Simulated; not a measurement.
# TmSn2Mg2, a composed functional: a self-consistent calculation at fixed positions

Program: an electronic-structure code (development build), plane waves with its own PAW datasets. The cell is a known structure type with other elements put in, then strained and with its atoms displaced. It was generated, and needn't be a real material.

## Input

Lengths are in Å, energies in eV and positions fractional. Keys for the starting density, mixing and convergence are left out.

```yaml
crystal:
  lattice:
    - [2.198002, 4.02431, 0.171323]
    - [-2.332229, 4.101806, 0.114012]
    - [0.092717, 0.26651, 7.341661]
  atoms:
    - { symbol: Tm, position: [0.927972, 0.971528, 0.989084] }
    - { symbol: Sn, position: [0.683815, 0.688987, 0.262824] }
    - { symbol: Sn, position: [0.355914, 0.339712, 0.763071] }
    - { symbol: Mg, position: [0.590469, 0.672733, 0.662729] }
    - { symbol: Mg, position: [0.273953, 0.422196, 0.413819] }
kpoints:
  mp_grid: { grid: [5, 5, 3], shift: [0.5, 0.5, 0.0] }
magnetization:
  spin_polarized: false
scf:
  occupations: { method: fermi_dirac, width: 0.1398 }
  lower_state_search: standard
hamiltonian:
  pseudopotentials: { kind: paw }
  xc: { exchange: r2scan, correlation: pbesol }
basis:
  ecutwfc: 500
```

## Result

- Free energy: -28885.8771 eV per cell, -5777.1754 eV per atom (its zero depends on the PAW datasets)
- Energy extrapolated to zero smearing: -28885.5801 eV per cell
- Valence electrons: 71
- k-points at the start of the run: 38
- Spin: not polarised

Electrons near each atom are the smooth valence density's integral over a sphere (radii in Å: Tm 1.40, Sn 1.40, Mg 1.40). The spheres may overlap, only waves up to 11 Å⁻¹ are summed, and the values aren't ionic charges.

| Atom | Electrons |
|---|---|
| Tm 1 | 20.81 |
| Sn 2 | 12.40 |
| Sn 3 | 12.61 |
| Mg 4 | 9.09 |
| Mg 5 | 9.01 |

Long-wave Fourier components of the smooth valence density, as its integral over the cell times exp(-iG·r), in electrons:

| h k l | d, Å | Re | Im |
|---|---|---|---|
| 0 0 1 | 7.326 | 8.45 | 4.58 |
| 1 1 0 | 4.053 | 0.79 | 12.7 |
| 0 1 0 | 4.013 | -2.22 | 7.34 |
| 1 0 0 | 3.895 | -1.96 | 5.55 |
| 0 0 2 | 3.663 | -1.60 | 5.43 |
| 1 1 1 | 3.660 | 10.4 | 14.6 |
| 0 1 1 | 3.537 | 33.1 | 1.33 |
| 1 0 1 | 3.525 | 27.4 | 4.60 |
| 0 1 -1 | 3.502 | 15.4 | 1.20 |
| 1 1 -1 | 3.443 | 22.1 | 4.03 |
| 1 0 -1 | 3.359 | 11.4 | 16.0 |
| 1 1 2 | 2.821 | 5.86 | 12.3 |
| 1 0 2 | 2.749 | 31.2 | 5.55 |
| 0 1 2 | 2.721 | 27.5 | -3.79 |

This state isn't known to be the ground state.
